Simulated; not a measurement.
# Rb2O4Er2, r2SCAN: a self-consistent calculation at fixed positions

Program: an electronic-structure code (development build), plane waves with its own PAW datasets. The cell is a known structure type with other elements put in, at an estimated volume. It was generated, and needn't be a real material.

## Input

Lengths are in Å, energies in eV and positions fractional. Keys for the starting density, mixing and convergence are left out.

```yaml
crystal:
  lattice:
    - [1.70914625, 2.96032118, 0.0]
    - [-1.70914625, 2.96032118, 0.0]
    - [0.0, -3.94709424, 12.85784795]
  atoms:
    - { symbol: Rb, position: [0.0, 0.0, 0.0] }
    - { symbol: Rb, position: [0.0, 0.0, 0.5] }
    - { symbol: O, position: [0.223, 0.223, 0.3345] }
    - { symbol: O, position: [0.223, 0.223, 0.8345] }
    - { symbol: O, position: [0.777, 0.777, 0.1655] }
    - { symbol: O, position: [0.777, 0.777, 0.6655] }
    - { symbol: Er, position: [0.5, 0.5, 0.25], spin: 3.0 }
    - { symbol: Er, position: [0.5, 0.5, 0.75], spin: -3.0 }
kpoints:
  mp_grid: { grid: [6, 6, 2], shift: [0.0, 0.0, 0.5] }
magnetization:
  spin_polarized: true
scf:
  occupations: { method: fermi_dirac, width: 0.0903 }
hamiltonian:
  pseudopotentials: { kind: paw }
  xc: r2scan
basis:
  ecutwfc: 500
```

## Result

- Free energy: -33042.4438 eV per cell, -4130.3055 eV per atom (its zero depends on the PAW datasets)
- Energy extrapolated to zero smearing: -33042.4438 eV per cell
- Valence electrons: 86
- k-points at the start of the run: 21
- Spin: collinear
- Total spin moment of the cell: about 0.0 μB

Electrons near each atom are the smooth valence density's integral over a sphere (radii in Å: Rb 1.40, O 0.95, Er 1.40). The spheres may overlap, only waves up to 11 Å⁻¹ are summed, and the values aren't ionic charges. The spin moments are the program's own, from other spheres that don't overlap.

| Atom | Electrons | Spin moment, μB |
|---|---|---|
| Rb 1 | 7.53 | 0.00 |
| Rb 2 | 7.53 | 0.00 |
| O 3 | 5.74 | 0.01 |
| O 4 | 5.74 | -0.01 |
| O 5 | 5.74 | 0.01 |
| O 6 | 5.74 | -0.01 |
| Er 7 | 20.10 | 2.95 |
| Er 8 | 20.10 | -2.95 |

Long-wave Fourier components of the smooth valence density, as its integral over the cell times exp(-iG·r), in electrons:

| h k l | d, Å | Re | Im |
|---|---|---|---|
| 0 0 2 | 6.429 | -35.9 | 0.00 |
| 0 0 4 | 3.215 | 28.9 | 0.00 |
| 1 0 0 | 2.926 | -17.1 | 0.00 |
| 0 1 0 | 2.926 | -17.1 | 0.00 |
| 1 1 -2 | 2.926 | -17.1 | 0.00 |
| 1 0 -2 | 2.830 | 18.7 | 0.00 |
| 0 1 -2 | 2.830 | 18.7 | 0.00 |
| 1 1 0 | 2.830 | 18.7 | 0.00 |
| 1 0 2 | 2.523 | 44.5 | 0.00 |
| 0 1 2 | 2.523 | 44.5 | 0.00 |
| 1 1 -4 | 2.523 | 44.5 | 0.00 |
| 1 0 -4 | 2.348 | -7.26 | 0.00 |
| 0 1 -4 | 2.348 | -7.26 | 0.00 |
| 1 1 2 | 2.348 | -7.26 | 0.00 |

This state isn't known to be the ground state. An open f shell has many self-consistent states, and a run often ends in a higher one.
